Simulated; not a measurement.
# TbO4ClBi2, r2SCAN: a self-consistent calculation at fixed positions

Program: an electronic-structure code (development build), plane waves with its own PAW datasets. The cell is a known structure type with other elements put in, then strained and with its atoms displaced. It was generated, and needn't be a real material.

## Input

Lengths are in Å, energies in eV and positions fractional. Keys for the starting density, mixing and convergence are left out.

```yaml
crystal:
  lattice:
    - [3.844321, -0.086612, 0.0054]
    - [-0.086612, 3.895863, 0.092476]
    - [0.012744, 0.218244, 8.96105]
  atoms:
    - { symbol: Tb, position: [0.991753, 0.986856, 0.997579] }
    - { symbol: O, position: [0.509066, 0.019026, 0.835412] }
    - { symbol: O, position: [0.019406, 0.482547, 0.853032] }
    - { symbol: O, position: [0.48135, 0.983789, 0.154599] }
    - { symbol: O, position: [0.992775, 0.501765, 0.141032] }
    - { symbol: Cl, position: [0.979066, 0.972904, 0.497788] }
    - { symbol: Bi, position: [0.509556, 0.471245, 0.72715] }
    - { symbol: Bi, position: [0.531244, 0.507631, 0.276562] }
kpoints:
  mp_grid: { grid: [5, 5, 2], shift: [0.0, 0.5, 0.0] }
magnetization:
  spin_polarized: false
scf:
  occupations: { method: fermi_dirac, width: 0.035 }
  lower_state_search: standard
hamiltonian:
  pseudopotentials: { kind: paw }
  xc: r2scan
basis:
  ecutwfc: 500
```

## Result

- Free energy: -38137.5779 eV per cell, -4767.1972 eV per atom (its zero depends on the PAW datasets)
- Energy extrapolated to zero smearing: -38137.5779 eV per cell
- Valence electrons: 80
- k-points at the start of the run: 26
- Spin: not polarised

Electrons near each atom are the smooth valence density's integral over a sphere (radii in Å: Tb 1.40, O 0.95, Cl 1.28, Bi 1.40). The spheres may overlap, only waves up to 11 Å⁻¹ are summed, and the values aren't ionic charges.

| Atom | Electrons |
|---|---|
| Tb 1 | 16.87 |
| O 2 | 5.81 |
| O 3 | 5.75 |
| O 4 | 5.74 |
| O 5 | 5.74 |
| Cl 6 | 6.21 |
| Bi 7 | 12.88 |
| Bi 8 | 12.72 |

Long-wave Fourier components of the smooth valence density, as its integral over the cell times exp(-iG·r), in electrons:

| h k l | d, Å | Re | Im |
|---|---|---|---|
| 0 0 1 | 8.953 | 20.4 | 0.56 |
| 0 0 2 | 4.477 | -7.58 | 0.66 |
| 0 1 0 | 3.889 | -1.05 | 0.07 |
| 1 0 0 | 3.841 | -0.92 | 3.07 |
| 0 1 1 | 3.632 | 14.3 | 0.47 |
| 1 0 1 | 3.536 | 13.5 | -0.83 |
| 1 0 -1 | 3.525 | 11.3 | -0.51 |
| 0 1 -1 | 3.506 | 7.38 | -0.12 |
| 0 1 2 | 3.009 | 29.2 | 2.72 |
| 0 0 3 | 2.984 | -2.10 | -1.19 |
| 1 0 2 | 2.922 | 30.4 | -0.33 |
| 1 0 -2 | 2.909 | 30.9 | -0.87 |
| 0 1 -2 | 2.869 | 25.9 | 2.66 |
| 1 -1 0 | 2.797 | 11.0 | -2.83 |

This state isn't known to be the ground state.
